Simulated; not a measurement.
# Ca2H2I2, a composed functional: a self-consistent calculation at fixed positions

Program: an electronic-structure code (development build), plane waves with its own PAW datasets. The cell is a known structure type with other elements put in, at an estimated volume, with no exact symmetry. It was generated, and needn't be a real material.

## Input

Lengths are in Å, energies in eV and positions fractional. Keys for the starting density, mixing and convergence are left out.

```yaml
crystal:
  lattice:
    - [4.21632315, 0.09183955, 0.07182905]
    - [0.09183955, 4.10198483, 0.0440814]
    - [0.14728928, 0.09039193, 8.82524967]
  atoms:
    - { symbol: Ca, position: [0.005597, 0.488549, 0.142407] }
    - { symbol: Ca, position: [0.527662, 0.990129, 0.870626] }
    - { symbol: H, position: [0.983687, 0.967111, 3.2e-05] }
    - { symbol: H, position: [0.516006, 0.496807, 0.998668] }
    - { symbol: I, position: [0.006168, 0.506383, 0.678033] }
    - { symbol: I, position: [0.481211, 0.025483, 0.336512] }
kpoints:
  mp_grid: { grid: [4, 5, 2], shift: [0.5, 0.5, 0.0] }
magnetization:
  spin_polarized: false
scf:
  occupations: { method: fermi_dirac, width: 0.1124 }
  lower_state_search: "off"
hamiltonian:
  pseudopotentials: { kind: paw }
  xc: { exchange: { pbe: 0.65, b88: 0.35 }, correlation: lda }
basis:
  ecutwfc: 420
```

## Result

- Free energy: -18882.4273 eV per cell, -3147.0712 eV per atom (its zero depends on the PAW datasets)
- Energy extrapolated to zero smearing: -18882.4273 eV per cell
- Valence electrons: 56
- k-points at the start of the run: 20
- Spin: not polarised

Electrons near each atom are the smooth valence density's integral over a sphere (radii in Å: Ca 1.40, H 0.66, I 1.40). The spheres may overlap, only waves up to 11 Å⁻¹ are summed, and the values aren't ionic charges.

| Atom | Electrons |
|---|---|
| Ca 1 | 8.33 |
| Ca 2 | 8.35 |
| H 3 | 0.69 |
| H 4 | 0.69 |
| I 5 | 15.17 |
| I 6 | 15.16 |

Long-wave Fourier components of the smooth valence density, as its integral over the cell times exp(-iG·r), in electrons:

| h k l | d, Å | Re | Im |
|---|---|---|---|
| 0 0 1 | 8.820 | -1.30 | 0.23 |
| 0 0 2 | 4.410 | -14.2 | 1.48 |
| 1 0 0 | 4.212 | 0.18 | -0.83 |
| 0 1 0 | 4.098 | -0.17 | -1.41 |
| 1 0 1 | 3.850 | -1.26 | 13.3 |
| 1 0 -1 | 3.753 | 2.40 | -9.55 |
| 0 1 1 | 3.745 | -3.26 | -10.3 |
| 0 1 -1 | 3.689 | 2.25 | 12.0 |
| 1 0 2 | 3.097 | -2.98 | -27.6 |
| 0 1 2 | 3.032 | 3.53 | 28.9 |
| 1 1 0 | 3.003 | -29.7 | 1.84 |
| 1 0 -2 | 2.997 | -2.07 | 28.8 |
| 0 1 -2 | 2.973 | 1.47 | -26.9 |
| 0 0 3 | 2.940 | 12.1 | -1.55 |

This state isn't known to be the ground state.
